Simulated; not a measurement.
# Ho2Cs2Se6Zn2, PBE: a self-consistent calculation at fixed positions

Program: an electronic-structure code (development build), plane waves with its own PAW datasets. The cell is disordered. It was generated, and needn't be a real material.

## Input

Lengths are in Å, energies in eV and positions fractional. Keys for the starting density, mixing and convergence are left out.

```yaml
crystal:
  lattice:
    - [6.601496, -0.198985, 0.477492]
    - [1.260638, 7.798122, -0.254554]
    - [-1.302816, 0.032761, 6.876915]
  atoms:
    - { symbol: Ho, position: [0.478345, 0.531331, 0.937395] }
    - { symbol: Ho, position: [0.035967, 0.270426, 0.77742] }
    - { symbol: Cs, position: [0.579248, 0.052476, 0.86828] }
    - { symbol: Cs, position: [0.673873, 0.557469, 0.456908] }
    - { symbol: Se, position: [0.11904, 0.66214, 0.246342] }
    - { symbol: Se, position: [0.905337, 0.638544, 0.911019] }
    - { symbol: Se, position: [0.037254, 0.345167, 0.204358] }
    - { symbol: Se, position: [0.423267, 0.887528, 0.228211] }
    - { symbol: Se, position: [0.071741, 0.918552, 0.016784] }
    - { symbol: Se, position: [0.883502, 0.921439, 0.538182] }
    - { symbol: Zn, position: [0.224331, 0.02092, 0.490684] }
    - { symbol: Zn, position: [0.213956, 0.709687, 0.614078] }
kpoints:
  mp_grid: { grid: [3, 3, 3], shift: [0.5, 0.0, 0.0] }
magnetization:
  spin_polarized: false
scf:
  occupations: { method: fermi_dirac }
  lower_state_search: "off"
hamiltonian:
  pseudopotentials: { kind: paw }
  xc: pbe
basis:
  ecutwfc: 420
```

## Result

- Free energy: -73430.5168 eV per cell, -6119.2097 eV per atom (its zero depends on the PAW datasets)
- Energy extrapolated to zero smearing: -73429.7437 eV per cell
- Valence electrons: 180
- k-points at the start of the run: 14
- Spin: not polarised

Electrons near each atom are the smooth valence density's integral over a sphere (radii in Å: Ho 1.40, Cs 1.40, Se 1.40, Zn 1.40). The spheres may overlap, only waves up to 11 Å⁻¹ are summed, and the values aren't ionic charges.

| Atom | Electrons |
|---|---|
| Ho 1 | 18.87 |
| Ho 2 | 18.88 |
| Cs 3 | 6.72 |
| Cs 4 | 6.72 |
| Se 5 | 14.98 |
| Se 6 | 15.00 |
| Se 7 | 14.87 |
| Se 8 | 14.98 |
| Se 9 | 14.92 |
| Se 10 | 14.98 |
| Zn 11 | 11.16 |
| Zn 12 | 11.16 |

Long-wave Fourier components of the smooth valence density, as its integral over the cell times exp(-iG·r), in electrons:

| h k l | d, Å | Re | Im |
|---|---|---|---|
| 0 1 0 | 7.832 | -1.13 | 30.4 |
| 0 0 1 | 6.947 | 18.5 | 2.02 |
| 1 0 0 | 6.529 | 42.9 | -27.3 |
| 1 1 0 | 5.345 | 9.97 | -15.9 |
| 0 1 -1 | 5.311 | -38.2 | 2.42 |
| 0 1 1 | 5.090 | -9.80 | -6.11 |
| 1 0 -1 | 5.039 | 12.6 | -3.30 |
| 1 -1 0 | 4.740 | -2.24 | 1.31 |
| 1 0 1 | 4.519 | -17.5 | 6.56 |
| 1 1 -1 | 4.501 | 3.53 | -10.3 |
| 1 -1 -1 | 4.016 | 6.71 | -27.0 |
| 1 1 1 | 4.013 | -5.08 | 6.05 |
| 0 2 0 | 3.916 | 10.4 | 6.53 |
| 1 -1 1 | 3.822 | -0.74 | 26.0 |

This state isn't known to be the ground state.
